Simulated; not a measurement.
# CoN6C6H3, PBE: a self-consistent calculation at fixed positions

Program: an electronic-structure code (development build), plane waves with its own PAW datasets. The cell is strained, with displaced atoms. It was generated, and needn't be a real material.

## Input

Lengths are in Å, energies in eV and positions fractional. Keys for the starting density, mixing and convergence are left out.

```yaml
crystal:
  lattice:
    - [6.450897, -0.004431, 0.006109]
    - [-3.229286, 5.605228, -0.00654]
    - [0.005449, -0.003589, 5.793073]
  atoms:
    - { symbol: Co, position: [0.99458, 0.007778, 0.010964], spin: 3.0 }
    - { symbol: "N", position: [0.38787, 0.9996, 0.324004], spin: 0.0 }
    - { symbol: "N", position: [0.003724, 0.377732, 0.329866], spin: 0.0 }
    - { symbol: "N", position: [0.622001, 0.625838, 0.327794], spin: 0.0 }
    - { symbol: "N", position: [0.014862, 0.629837, 0.678289], spin: 0.0 }
    - { symbol: "N", position: [0.636358, 0.004901, 0.650987], spin: 0.0 }
    - { symbol: "N", position: [0.389337, 0.372688, 0.677043], spin: 0.0 }
    - { symbol: C, position: [0.2508, 0.994575, 0.187873], spin: 0.0 }
    - { symbol: C, position: [0.00289, 0.226386, 0.198034], spin: 0.0 }
    - { symbol: C, position: [0.746921, 0.731949, 0.204168], spin: 0.0 }
    - { symbol: C, position: [0.007108, 0.772807, 0.799608], spin: 0.0 }
    - { symbol: C, position: [0.765807, 0.014907, 0.804353], spin: 0.0 }
    - { symbol: C, position: [0.239369, 0.251247, 0.806641], spin: 0.0 }
    - { symbol: H, position: [0.505066, 0.00788, 0.498034], spin: 0.0 }
    - { symbol: H, position: [0.998996, 0.498873, 0.478907], spin: 0.0 }
    - { symbol: H, position: [0.527809, 0.521159, 0.511198], spin: 0.0 }
kpoints:
  mp_grid: { grid: [3, 3, 3], shift: [0.0, 0.0, 0.0] }
magnetization:
  spin_polarized: true
scf:
  occupations: { method: fermi_dirac, width: 0.0109 }
hamiltonian:
  pseudopotentials: { kind: paw }
  xc: pbe
basis:
  ecutwfc: 420
```

## Result

- Free energy: -8976.4474 eV per cell, -561.0280 eV per atom (its zero depends on the PAW datasets)
- Energy extrapolated to zero smearing: -8976.4474 eV per cell
- Valence electrons: 74
- k-points at the start of the run: 14
- Spin: collinear, with every site's spin moment under 0.01 μB

Electrons near each atom are the smooth valence density's integral over a sphere (radii in Å: Co 1.39, N 1.02, C 1.06, H 0.66). The spheres may overlap, only waves up to 11 Å⁻¹ are summed, and the values aren't ionic charges.

| Atom | Electrons |
|---|---|
| Co 1 | 18.00 |
| N 2 | 5.37 |
| N 3 | 5.27 |
| N 4 | 5.73 |
| N 5 | 5.30 |
| N 6 | 5.32 |
| N 7 | 5.36 |
| C 8 | 4.50 |
| C 9 | 4.44 |
| C 10 | 5.06 |
| C 11 | 4.49 |
| C 12 | 4.44 |
| C 13 | 4.54 |
| H 14 | 0.77 |
| H 15 | 0.73 |
| H 16 | 0.70 |

Long-wave Fourier components of the smooth valence density, as the integral over the cell of the density times exp(-iG·r), in electrons:

| h k l | d, Å | Re | Im |
|---|---|---|---|
| 0 0 1 | 5.793 | 6.87 | -1.29 |
| 0 1 0 | 5.603 | 18.2 | -0.89 |
| 1 -1 0 | 5.594 | 17.9 | 1.39 |
| 1 0 0 | 5.587 | 17.7 | 0.67 |
| 0 1 -1 | 4.030 | 17.5 | 0.02 |
| 1 -1 1 | 4.029 | 19.0 | -0.20 |
| 0 1 1 | 4.025 | 18.4 | -1.89 |
| 1 0 1 | 4.024 | 19.1 | -0.65 |
| 1 0 -1 | 4.020 | 18.2 | -0.47 |
| 1 -1 -1 | 4.020 | 18.3 | 1.15 |
| 1 -2 0 | 3.234 | -2.95 | 2.24 |
| 1 1 0 | 3.231 | -0.46 | 0.01 |
| 2 -1 0 | 3.225 | -1.95 | 2.89 |
| 0 0 2 | 2.897 | -7.01 | -1.75 |

This state isn't known to be the ground state.
